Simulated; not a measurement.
# PtSnHf, a composed functional: a self-consistent calculation at fixed positions

Program: an electronic-structure code (development build), plane waves with its own PAW datasets. The cell is strained, with displaced atoms. It was generated, and needn't be a real material.

## Input

Lengths are in Å, energies in eV and positions fractional. Keys for the starting density, mixing and convergence are left out.

```yaml
crystal:
  lattice:
    - [0.018339, 3.159517, 3.178033]
    - [3.208413, 0.018412, 3.17796]
    - [3.162761, 3.113793, 0.064064]
  atoms:
    - { symbol: Pt, position: [0.512238, 0.570867, 0.510513] }
    - { symbol: Sn, position: [0.062445, 0.996746, 0.025825] }
    - { symbol: Hf, position: [0.278287, 0.221474, 0.246253] }
kpoints:
  mp_grid: { grid: [5, 5, 5], shift: [0.0, 0.0, 0.5] }
magnetization:
  spin_polarized: false
scf:
  occupations: { method: fermi_dirac }
  lower_state_search: "off"
hamiltonian:
  pseudopotentials: { kind: paw }
  xc: { exchange: r2scan, correlation: pbesol }
basis:
  ecutwfc: 500
```

## Result

- Free energy: -34342.5940 eV per cell, -11447.5313 eV per atom (its zero depends on the PAW datasets)
- Energy extrapolated to zero smearing: -34342.5701 eV per cell
- Valence electrons: 58
- k-points at the start of the run: 63
- Spin: not polarised

Electrons near each atom are the smooth valence density's integral over a sphere (radii in Å: Pt 1.40, Sn 1.40, Hf 1.40). The spheres may overlap, only waves up to 11 Å⁻¹ are summed, and the values aren't ionic charges.

| Atom | Electrons |
|---|---|
| Pt 1 | 17.22 |
| Sn 2 | 12.61 |
| Hf 3 | 24.47 |

Long-wave Fourier components of the smooth valence density, as the integral over the cell of the density times exp(-iG·r), in electrons:

| h k l | d, Å | Re | Im |
|---|---|---|---|
| 1 1 1 | 3.676 | -2.97 | 21.8 |
| 1 0 0 | 3.648 | -7.33 | -21.8 |
| 0 1 0 | 3.647 | 1.50 | -13.4 |
| 0 0 1 | 3.577 | -2.82 | -19.9 |
| 0 1 1 | 3.176 | 0.75 | -10.6 |
| 1 1 0 | 3.145 | -0.21 | -8.87 |
| 1 0 1 | 3.127 | 0.72 | -3.32 |
| 1 2 1 | 2.258 | 22.7 | -6.85 |
| 2 1 1 | 2.241 | 23.2 | -11.6 |
| 1 -1 0 | 2.238 | 25.5 | -4.44 |
| 1 1 2 | 2.218 | 24.1 | -7.74 |
| 1 0 -1 | 2.212 | 26.7 | -4.16 |
| 0 1 -1 | 2.195 | 26.0 | 0.38 |
| 0 2 1 | 1.923 | -2.83 | 14.9 |

This state isn't known to be the ground state.
